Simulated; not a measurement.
# N4Os4O4H4, a composed functional: a self-consistent calculation at fixed positions

Program: an electronic-structure code (development build), plane waves with its own PAW datasets. The cell is a known structure type with other elements put in, at an estimated volume. It was generated, and needn't be a real material.

## Input

Lengths are in Å, energies in eV and positions fractional. Keys for the starting density, mixing and convergence are left out.

```yaml
crystal:
  lattice:
    - [5.206238, 0.0, 0.0]
    - [0.0, 6.262021, 0.0]
    - [-1.939115, 0.0, 4.590535]
  atoms:
    - { symbol: "N", position: [0.3721, 0.38357, 0.7381] }
    - { symbol: "N", position: [0.1279, 0.88357, 0.2619] }
    - { symbol: "N", position: [0.6279, 0.61643, 0.2619] }
    - { symbol: "N", position: [0.8721, 0.11643, 0.7381] }
    - { symbol: Os, position: [0.25725, 0.1225, 0.99112] }
    - { symbol: Os, position: [0.24275, 0.6225, 0.00888] }
    - { symbol: Os, position: [0.74275, 0.8775, 0.00888] }
    - { symbol: Os, position: [0.75725, 0.3775, 0.99112] }
    - { symbol: O, position: [0.1611, 0.36452, 0.1783] }
    - { symbol: O, position: [0.3389, 0.86452, 0.8217] }
    - { symbol: O, position: [0.8389, 0.63548, 0.8217] }
    - { symbol: O, position: [0.6611, 0.13548, 0.1783] }
    - { symbol: H, position: [0.208722, 0.370302, 0.383113] }
    - { symbol: H, position: [0.291278, 0.870302, 0.616887] }
    - { symbol: H, position: [0.791278, 0.629698, 0.616887] }
    - { symbol: H, position: [0.708722, 0.129698, 0.383113] }
kpoints:
  mp_grid: { grid: [4, 3, 4], shift: [0.5, 0.5, 0.0] }
magnetization:
  spin_polarized: false
scf:
  occupations: { method: fermi_dirac }
  lower_state_search: "off"
hamiltonian:
  pseudopotentials: { kind: paw }
  xc: { exchange: r2scan, correlation: pbesol }
basis:
  ecutwfc: 500
```

## Result

- Free energy: -49514.7676 eV per cell, -3094.6730 eV per atom (its zero depends on the PAW datasets)
- Energy extrapolated to zero smearing: -49514.6015 eV per cell
- Valence electrons: 112
- k-points at the start of the run: 16
- Spin: not polarised

Electrons near each atom are the smooth valence density's integral over a sphere (radii in Å: N 1.02, Os 1.40, O 0.95, H 0.66). The spheres may overlap, only waves up to 11 Å⁻¹ are summed, and the values aren't ionic charges.

| Atom | Electrons |
|---|---|
| N 1 | 4.87 |
| N 2 | 4.87 |
| N 3 | 4.87 |
| N 4 | 4.87 |
| Os 5 | 15.61 |
| Os 6 | 15.61 |
| Os 7 | 15.61 |
| Os 8 | 15.61 |
| O 9 | 6.20 |
| O 10 | 6.20 |
| O 11 | 6.20 |
| O 12 | 6.20 |
| H 13 | 1.11 |
| H 14 | 1.11 |
| H 15 | 1.11 |
| H 16 | 1.11 |

Long-wave Fourier components of the smooth valence density, as its integral over the cell times exp(-iG·r), in electrons:

| h k l | d, Å | Re | Im |
|---|---|---|---|
| 0 0 1 | 4.590 | 54.3 | 0.00 |
| 1 1 0 | 3.808 | -0.55 | 0.00 |
| 1 -1 0 | 3.808 | -0.55 | 0.00 |
| 0 1 1 | 3.702 | -2.24 | 0.00 |
| 0 1 -1 | 3.702 | 2.24 | 0.00 |
| 1 1 -1 | 3.512 | -8.72 | 0.00 |
| 1 -1 -1 | 3.512 | -8.72 | 0.00 |
| 0 2 0 | 3.131 | 0.23 | 0.00 |
| 1 2 0 | 2.622 | -7.37 | 0.00 |
| 1 -2 0 | 2.622 | 7.37 | 0.00 |
| 0 2 1 | 2.587 | 0.05 | 0.00 |
| 0 2 -1 | 2.587 | 0.05 | 0.00 |
| 2 0 -1 | 2.576 | -6.99 | 0.00 |
| 1 1 1 | 2.567 | 0.15 | 0.00 |

This state isn't known to be the ground state.
